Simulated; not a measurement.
# CdI2, CAM-B3LYP: a self-consistent calculation at fixed positions

Program: an electronic-structure code (development build), plane waves with its own PAW datasets. The cell matches entry 1539851 of the Crystallography Open Database, at 1.003 times its volume per atom.

## Input

Lengths are in Å, energies in eV and positions fractional. Keys for the starting density, mixing and convergence are left out.

```yaml
crystal:
  lattice:
    - [2.124325, 3.679437, 0.0]
    - [-2.124325, 3.679437, 0.0]
    - [0.0, 0.0, 6.866516]
  atoms:
    - { symbol: Cd, position: [0.0, 0.0, 0.0] }
    - { symbol: I, position: [0.3333, 0.3334, 0.2492] }
    - { symbol: I, position: [0.6667, 0.6666, 0.7508] }
kpoints:
  mp_grid: { grid: [3, 3, 2], shift: [0, 0, 0] }
magnetization:
  spin_polarized: false
scf:
  occupations: { method: fermi_dirac }
hamiltonian:
  pseudopotentials: { kind: paw }
  xc: cam_b3lyp
basis:
  ecutwfc: 420
```

## Result

The hybrid ran on the mesh above. Its free energy and density were then corrected to a 5×5×3 mesh, by adding the change that a BLYP run showed between the two meshes.

- Free energy: -23348.2616 eV per cell, -7782.7539 eV per atom (its zero depends on the PAW datasets)
- Valence electrons: 54
- k-points at the start of the run: 8
- Spin: not polarised

Electrons near each atom are the smooth valence density's integral over a sphere (radii in Å: Cd 1.40, I 1.40). The spheres may overlap, only waves up to 11 Å⁻¹ are summed, and the values aren't ionic charges.

| Atom | Electrons |
|---|---|
| Cd 1 | 18.53 |
| I 2 | 15.14 |
| I 3 | 15.14 |

Long-wave Fourier components of the smooth valence density, as its integral over the cell times exp(-iG·r), in electrons:

| h k l | d, Å | Re | Im |
|---|---|---|---|
| 0 0 1 | 6.867 | 18.3 | 0.00 |
| 0 1 0 | 3.679 | 3.21 | 0.00 |
| 1 1 0 | 3.679 | 3.22 | 0.00 |
| 1 0 0 | 3.679 | 3.22 | 0.00 |
| 0 0 2 | 3.433 | -7.99 | 0.00 |
| 0 1 1 | 3.243 | -4.73 | 0.00 |
| 0 1 -1 | 3.243 | 32.7 | 0.00 |
| 1 1 1 | 3.243 | 32.7 | 0.00 |
| 1 1 -1 | 3.243 | -4.73 | 0.00 |
| 1 0 1 | 3.243 | -4.73 | 0.00 |
| 1 0 -1 | 3.243 | 32.7 | 0.00 |
| 0 1 2 | 2.510 | 20.0 | 0.00 |
| 0 1 -2 | 2.510 | 20.5 | 0.00 |
| 1 1 2 | 2.510 | 20.4 | 0.00 |

This state isn't known to be the ground state.
